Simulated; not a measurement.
# Te4K4Mn2, revPBE with spin-orbit coupling: a self-consistent calculation at fixed positions

Program: an electronic-structure code (development build), plane waves with its own PAW datasets. The cell matches entry 1539897 of the Crystallography Open Database, at 1.037 times its volume per atom.

## Input

Lengths are in Å, energies in eV and positions fractional. Keys for the starting density, mixing and convergence are left out.

```yaml
crystal:
  lattice:
    - [0.0, 0.0, 6.956068]
    - [7.56838, 0.0, 0.0]
    - [3.78419, 7.137737, -3.478034]
  atoms:
    - { symbol: Te, position: [0.8911, 0.31, 0.7822] }
    - { symbol: Te, position: [0.1089, 0.69, 0.2178] }
    - { symbol: Te, position: [0.6089, 0.0922, 0.2178] }
    - { symbol: Te, position: [0.3911, 0.9078, 0.7822] }
    - { symbol: K, position: [0.1445, 0.1835, 0.289] }
    - { symbol: K, position: [0.8555, 0.8165, 0.711] }
    - { symbol: K, position: [0.3555, 0.4725, 0.711] }
    - { symbol: K, position: [0.6445, 0.5275, 0.289] }
    - { symbol: Mn, position: [0.25, 0.0, 0.0] }
    - { symbol: Mn, position: [0.75, 0.0, 0.0] }
kpoints:
  mp_grid: { grid: [3, 3, 3], shift: [0.0, 0.0, 0.5] }
magnetization:
  noncollinear: true
  spin_orbit: true
scf:
  occupations: { method: cold, width: 0.0164 }
hamiltonian:
  pseudopotentials: { kind: paw_fr }
  xc: revpbe
basis:
  ecutwfc: 420
```

## Result

- Free energy: -41927.1874 eV per cell, -4192.7187 eV per atom (its zero depends on the PAW datasets)
- Energy extrapolated to zero smearing: -41927.1877 eV per cell
- Valence electrons: 130
- k-points at the start of the run: 27 (the crystal's symmetry wasn't imposed)
- Spin: spinor wavefunctions, with every site's spin moment under 0.01 μB

Electrons near each atom are the smooth valence density's integral over a sphere (radii in Å: Te 1.40, K 1.40, Mn 1.40). The spheres may overlap, only waves up to 11 Å⁻¹ are summed, and the values aren't ionic charges.

| Atom | Electrons |
|---|---|
| Te 1 | 14.13 |
| Te 2 | 14.13 |
| Te 3 | 14.13 |
| Te 4 | 14.13 |
| K 5 | 7.82 |
| K 6 | 7.82 |
| K 7 | 7.82 |
| K 8 | 7.82 |
| Mn 9 | 14.07 |
| Mn 10 | 14.07 |

Long-wave Fourier components of the smooth valence density, as its integral over the cell times exp(-iG·r), in electrons:

| h k l | d, Å | Re | Im |
|---|---|---|---|
| 0 0 1 | 7.138 | 32.0 | 0.00 |
| 0 1 0 | 6.687 | 32.1 | 0.00 |
| 0 1 1 | 6.687 | 32.1 | 0.00 |
| 1 1 1 | 4.161 | 22.8 | 0.00 |
| 1 1 -1 | 4.161 | -22.8 | 0.00 |
| 1 -1 0 | 4.161 | -22.8 | 0.00 |
| 1 -1 -2 | 4.161 | 22.8 | 0.00 |
| 0 1 2 | 4.028 | 27.9 | 0.00 |
| 0 1 -1 | 4.028 | 27.9 | 0.00 |
| 0 2 1 | 3.784 | -26.9 | 0.00 |
| 0 0 2 | 3.569 | -37.4 | 0.00 |
| 2 0 -1 | 3.478 | 42.6 | 0.00 |
| 0 2 0 | 3.343 | 18.1 | 0.00 |
| 0 2 2 | 3.343 | 18.1 | 0.00 |

A later search on this cell and these settings reached a state 524 meV per atom lower, so the state above isn't the ground state.
